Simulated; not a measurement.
# H6I2Be2, a composed functional: a self-consistent calculation at fixed positions

Program: an electronic-structure code (development build), plane waves with its own PAW datasets. The cell is a known structure type with other elements put in, then strained and with its atoms displaced. It was generated, and needn't be a real material.

## Input

Lengths are in Å, energies in eV and positions fractional. Keys for the starting density, mixing and convergence are left out.

```yaml
crystal:
  lattice:
    - [4.917496, -0.00419, 0.005087]
    - [-0.00488, 5.728227, 0.010757]
    - [-2.327719, 0.015513, 7.179376]
  atoms:
    - { symbol: H, position: [0.919894, 0.233128, 0.628385] }
    - { symbol: H, position: [0.097429, 0.762983, 0.360114] }
    - { symbol: I, position: [0.168449, 0.737907, 0.766926] }
    - { symbol: I, position: [0.794309, 0.24196, 0.2405] }
    - { symbol: H, position: [0.685575, 0.469881, 0.821431] }
    - { symbol: H, position: [0.286542, 0.950194, 0.171713] }
    - { symbol: H, position: [0.314639, 0.551223, 0.181693] }
    - { symbol: H, position: [0.700115, 0.055728, 0.825282] }
    - { symbol: Be, position: [0.771938, 0.239958, 0.749327] }
    - { symbol: Be, position: [0.229039, 0.747746, 0.225642] }
kpoints:
  mp_grid: { grid: [4, 3, 3], shift: [0.5, 0.0, 0.5] }
magnetization:
  spin_polarized: false
scf:
  occupations: { method: gaussian, width: 0.0291 }
  lower_state_search: "off"
hamiltonian:
  pseudopotentials: { kind: paw }
  xc:
    exchange: { pbe: { weight: 1.0, kappa: 0.933, mu: 0.2143 } }
    correlation: pbe
basis:
  ecutwfc: 420
```

## Result

- Free energy: -15293.5936 eV per cell, -1529.3594 eV per atom (its zero depends on the PAW datasets)
- Energy extrapolated to zero smearing: -15293.5926 eV per cell
- Valence electrons: 44
- k-points at the start of the run: 18
- Spin: not polarised

Electrons near each atom are the smooth valence density's integral over a sphere (radii in Å: H 0.66, I 1.40, Be 1.31). The spheres may overlap, only waves up to 11 Å⁻¹ are summed, and the values aren't ionic charges.

| Atom | Electrons |
|---|---|
| H 1 | 0.67 |
| H 2 | 0.64 |
| I 3 | 14.83 |
| I 4 | 14.84 |
| H 5 | 0.57 |
| H 6 | 0.68 |
| H 7 | 0.69 |
| H 8 | 0.68 |
| Be 9 | 2.18 |
| Be 10 | 2.41 |

Long-wave Fourier components of the smooth valence density, as its integral over the cell times exp(-iG·r), in electrons:

| h k l | d, Å | Re | Im |
|---|---|---|---|
| 0 0 1 | 7.182 | 3.20 | -0.13 |
| 0 1 0 | 5.728 | -0.13 | 0.08 |
| 1 0 0 | 4.679 | 10.8 | 1.06 |
| 1 0 -1 | 4.624 | -19.0 | -3.42 |
| 0 1 1 | 4.486 | -21.8 | -0.68 |
| 0 1 -1 | 4.470 | 21.5 | 2.35 |
| 1 -1 0 | 3.625 | -24.5 | -0.97 |
| 1 1 0 | 3.623 | 24.6 | 3.79 |
| 1 -1 -1 | 3.603 | -9.25 | -1.03 |
| 1 1 -1 | 3.593 | 9.81 | 2.48 |
| 0 0 2 | 3.591 | -26.4 | 0.79 |
| 1 0 1 | 3.464 | 15.0 | 1.85 |
| 1 0 -2 | 3.397 | -9.66 | -1.70 |
| 0 1 2 | 3.048 | -3.63 | -0.22 |

This state isn't known to be the ground state.
